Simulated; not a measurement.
# CrF6MgAu4Hf2In2, r2SCAN: a self-consistent calculation at fixed positions

Program: an electronic-structure code (development build), plane waves with its own PAW datasets. The cell is a stack of two films. It was generated, and needn't be a real material.

## Input

Lengths are in Å, energies in eV and positions fractional. Keys for the starting density, mixing and convergence are left out.

```yaml
crystal:
  lattice:
    - [4.840618, -0.000345, 0.040351]
    - [-2.420615, 4.337699, -0.018832]
    - [0.0994, 0.003728, 12.060045]
  atoms:
    - { symbol: Cr, position: [0.549187, 0.460636, 0.113631] }
    - { symbol: F, position: [0.293757, 0.153008, 0.209636] }
    - { symbol: F, position: [0.737764, 0.259715, 0.057061] }
    - { symbol: F, position: [0.626912, 0.011711, 0.377653] }
    - { symbol: F, position: [0.791049, 0.773035, 0.02048] }
    - { symbol: F, position: [0.351338, 0.650469, 0.169105] }
    - { symbol: F, position: [0.793111, 0.587908, 0.250125] }
    - { symbol: Mg, position: [0.211311, 0.797148, 0.313525] }
    - { symbol: Au, position: [0.529036, 0.594758, 0.595152] }
    - { symbol: Au, position: [0.851456, 0.262269, 0.866984] }
    - { symbol: Au, position: [0.837667, 0.247172, 0.45754] }
    - { symbol: Au, position: [0.171554, 0.918921, 0.732268] }
    - { symbol: Hf, position: [0.168388, 0.929086, 0.520567] }
    - { symbol: Hf, position: [0.507726, 0.59559, 0.805194] }
    - { symbol: In, position: [0.848371, 0.265654, 0.66294] }
    - { symbol: In, position: [0.186871, 0.936632, 0.949273] }
kpoints:
  mp_grid: { grid: [4, 4, 2], shift: [0.0, 0.0, 0.5] }
magnetization:
  spin_polarized: false
scf:
  occupations: { method: gaussian, width: 0.1455 }
  lower_state_search: "off"
hamiltonian:
  pseudopotentials: { kind: paw }
  xc: r2scan
basis:
  ecutwfc: 500
```

## Result

- Free energy: -105503.4511 eV per cell, -6593.9657 eV per atom (its zero depends on the PAW datasets)
- Energy extrapolated to zero smearing: -105503.3840 eV per cell
- Valence electrons: 220
- k-points at the start of the run: 16
- Spin: not polarised

Electrons near each atom are the smooth valence density's integral over a sphere (radii in Å: Cr 1.40, F 0.96, Mg 1.40, Au 1.40, Hf 1.40, In 1.40). The spheres may overlap, only waves up to 11 Å⁻¹ are summed, and the values aren't ionic charges.

| Atom | Electrons |
|---|---|
| Cr 1 | 15.05 |
| F 2 | 6.79 |
| F 3 | 6.77 |
| F 4 | 7.57 |
| F 5 | 6.88 |
| F 6 | 6.80 |
| F 7 | 6.77 |
| Mg 8 | 9.58 |
| Au 9 | 18.07 |
| Au 10 | 18.04 |
| Au 11 | 19.97 |
| Au 12 | 18.16 |
| Hf 13 | 24.01 |
| Hf 14 | 23.91 |
| In 15 | 11.80 |
| In 16 | 11.79 |

Long-wave Fourier components of the smooth valence density, as its integral over the cell times exp(-iG·r), in electrons:

| h k l | d, Å | Re | Im |
|---|---|---|---|
| 0 0 1 | 12.059 | -13.8 | 33.4 |
| 0 0 2 | 6.029 | 1.94 | -2.88 |
| 0 1 0 | 4.338 | 2.04 | 8.50 |
| 1 -1 0 | 4.227 | 0.80 | -20.0 |
| 1 0 0 | 4.226 | -7.66 | 2.92 |
| 0 1 1 | 4.082 | -24.6 | -4.20 |
| 0 1 -1 | 4.081 | -17.6 | -2.19 |
| 0 0 3 | 4.020 | -31.6 | -3.00 |
| 1 0 1 | 4.007 | -13.2 | 13.0 |
| 1 -1 1 | 4.007 | 2.90 | 13.3 |
| 1 -1 -1 | 3.971 | 25.9 | -9.88 |
| 1 0 -1 | 3.970 | -13.6 | 8.84 |
| 0 1 2 | 3.522 | 27.8 | 2.90 |
| 0 1 -2 | 3.520 | 16.0 | -29.0 |

This state isn't known to be the ground state.
